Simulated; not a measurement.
# Li4Be2Si2O8, PBEsol: a self-consistent calculation at fixed positions

Program: an electronic-structure code (development build), plane waves with its own PAW datasets. The cell is strained, with displaced atoms. It was generated, and needn't be a real material.

## Input

Lengths are in Å, energies in eV and positions fractional. Keys for the starting density, mixing and convergence are left out.

```yaml
crystal:
  lattice:
    - [4.689162, -0.128813, -0.003949]
    - [-0.136244, 4.836231, 0.125817]
    - [-0.040552, 0.156779, 6.013784]
  atoms:
    - { symbol: Li, position: [0.987437, 0.140102, 0.577903] }
    - { symbol: Li, position: [0.496884, 0.847175, 0.067312] }
    - { symbol: Li, position: [0.546465, 0.314747, 0.761911] }
    - { symbol: Li, position: [0.978923, 0.723131, 0.246855] }
    - { symbol: Be, position: [0.518503, 0.317451, 0.218361] }
    - { symbol: Be, position: [0.043327, 0.675232, 0.758925] }
    - { symbol: Si, position: [0.954523, 0.173178, 0.995047] }
    - { symbol: Si, position: [0.507001, 0.838956, 0.504105] }
    - { symbol: O, position: [0.366986, 0.1424, 0.046986] }
    - { symbol: O, position: [0.847799, 0.847104, 0.576486] }
    - { symbol: O, position: [0.425061, 0.153708, 0.456064] }
    - { symbol: O, position: [0.900493, 0.819109, 0.923298] }
    - { symbol: O, position: [0.419405, 0.648102, 0.265427] }
    - { symbol: O, position: [0.907403, 0.351083, 0.762281] }
    - { symbol: O, position: [0.883689, 0.334883, 0.203218] }
    - { symbol: O, position: [0.343005, 0.66007, 0.730406] }
kpoints:
  mp_grid: { grid: [4, 4, 3], shift: [0.0, 0.0, 0.0] }
magnetization:
  spin_polarized: false
scf:
  occupations: { method: fermi_dirac }
hamiltonian:
  pseudopotentials: { kind: paw }
  xc: pbesol
basis:
  ecutwfc: 420
```

## Result

- Free energy: -6737.4323 eV per cell, -421.0895 eV per atom (its zero depends on the PAW datasets)
- Energy extrapolated to zero smearing: -6737.4323 eV per cell
- Valence electrons: 72
- k-points at the start of the run: 26
- Spin: not polarised

Electrons near each atom are the smooth valence density's integral over a sphere (radii in Å: Li 1.40, Be 1.31, Si 1.40, O 0.95). The spheres may overlap, only waves up to 11 Å⁻¹ are summed, and the values aren't ionic charges.

| Atom | Electrons |
|---|---|
| Li 1 | 5.83 |
| Li 2 | 6.09 |
| Li 3 | 4.24 |
| Li 4 | 3.36 |
| Be 5 | 4.47 |
| Be 6 | 6.25 |
| Si 7 | 6.22 |
| Si 8 | 6.41 |
| O 9 | 5.83 |
| O 10 | 5.95 |
| O 11 | 5.88 |
| O 12 | 5.86 |
| O 13 | 5.83 |
| O 14 | 5.97 |
| O 15 | 5.88 |
| O 16 | 5.89 |

Long-wave Fourier components of the smooth valence density, as the integral over the cell of the density times exp(-iG·r), in electrons:

| h k l | d, Å | Re | Im |
|---|---|---|---|
| 0 0 1 | 6.008 | 1.44 | 2.64 |
| 0 1 0 | 4.826 | 2.49 | 0.79 |
| 1 0 0 | 4.684 | -0.25 | 2.13 |
| 0 1 1 | 3.861 | -3.87 | -1.76 |
| 1 0 -1 | 3.704 | 6.22 | -7.38 |
| 1 0 1 | 3.684 | 0.21 | 6.77 |
| 0 1 -1 | 3.671 | 1.43 | -1.63 |
| 1 -1 0 | 3.458 | -1.88 | 0.93 |
| 1 1 0 | 3.272 | -0.40 | -0.08 |
| 1 -1 -1 | 3.052 | -0.35 | -4.72 |
| 0 0 2 | 3.004 | -4.86 | -5.15 |
| 1 -1 1 | 2.945 | -3.73 | -0.53 |
| 1 1 1 | 2.912 | -6.07 | 0.06 |
| 1 1 -1 | 2.836 | 2.88 | -6.14 |

This state isn't known to be the ground state.
